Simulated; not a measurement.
# In5IrYb, r2SCAN +U: a self-consistent calculation at fixed positions

Program: an electronic-structure code (development build), plane waves with its own PAW datasets. The cell is strained, with displaced atoms. It was generated, and needn't be a real material.

## Input

Lengths are in Å, energies in eV and positions fractional. Keys for the starting density, mixing and convergence are left out.

```yaml
crystal:
  lattice:
    - [4.452714, 0.013431, 0.036376]
    - [0.013431, 4.820167, -0.008545]
    - [0.058287, -0.013692, 7.365929]
  atoms:
    - { symbol: In, position: [0.497077, 0.490765, 0.985142] }
    - { symbol: Ir, position: [0.001438, 0.019216, 0.521983] }
    - { symbol: In, position: [0.50047, 0.971418, 0.295058] }
    - { symbol: In, position: [0.966463, 0.495392, 0.283709] }
    - { symbol: In, position: [0.543929, 0.966847, 0.718087] }
    - { symbol: In, position: [0.015141, 0.501572, 0.694897] }
    - { symbol: Yb, position: [0.966086, 0.993666, 0.987376] }
kpoints:
  mp_grid: { grid: [4, 4, 3], shift: [0.0, 0.0, 0.0] }
magnetization:
  spin_polarized: false
scf:
  occupations: { method: fermi_dirac }
hamiltonian:
  pseudopotentials: { kind: paw }
  xc: r2scan
  hubbard:
    projectors: all-electron-ortho-atomic
    sites: [{ species: Yb, l: f, u_eff: 2.06 }]
basis:
  ecutwfc: 500
```

## Result

- Free energy: -53815.6627 eV per cell, -7687.9518 eV per atom (its zero depends on the PAW datasets)
- Energy extrapolated to zero smearing: -53815.6199 eV per cell
- Valence electrons: 106
- k-points at the start of the run: 26
- Spin: not polarised

Electrons near each atom are the smooth valence density's integral over a sphere (radii in Å: In 1.40, Ir 1.40, Yb 1.40). The spheres may overlap, only waves up to 11 Å⁻¹ are summed, and the values aren't ionic charges.

| Atom | Electrons |
|---|---|
| In 1 | 11.54 |
| Ir 2 | 16.06 |
| In 3 | 11.51 |
| In 4 | 11.46 |
| In 5 | 11.70 |
| In 6 | 11.57 |
| Yb 7 | 22.19 |

Eigenvalues of the Hubbard occupation matrices (for one spin):

- Yb 7 4f: 0.97 0.98 0.98 0.99 0.99 0.99 0.99

Long-wave Fourier components of the smooth valence density, as the integral over the cell of the density times exp(-iG·r), in electrons:

| h k l | d, Å | Re | Im |
|---|---|---|---|
| 0 0 1 | 7.365 | 6.40 | 4.80 |
| 0 1 0 | 4.820 | 23.4 | 2.27 |
| 1 0 0 | 4.452 | 22.8 | 7.74 |
| 0 1 -1 | 4.040 | -1.63 | -1.94 |
| 0 1 1 | 4.026 | -2.49 | 3.79 |
| 1 0 1 | 3.838 | -3.77 | 5.59 |
| 1 0 -1 | 3.783 | -3.64 | 1.01 |
| 0 0 2 | 3.683 | 7.80 | 0.57 |
| 1 1 0 | 3.280 | 3.45 | 1.65 |
| 1 -1 0 | 3.261 | 4.59 | 8.35 |
| 1 1 1 | 3.007 | 16.7 | 9.57 |
| 1 -1 1 | 2.998 | 16.9 | 4.55 |
| 1 1 -1 | 2.986 | 25.6 | 3.12 |
| 1 -1 -1 | 2.966 | 25.6 | -3.67 |

This state isn't known to be the ground state.
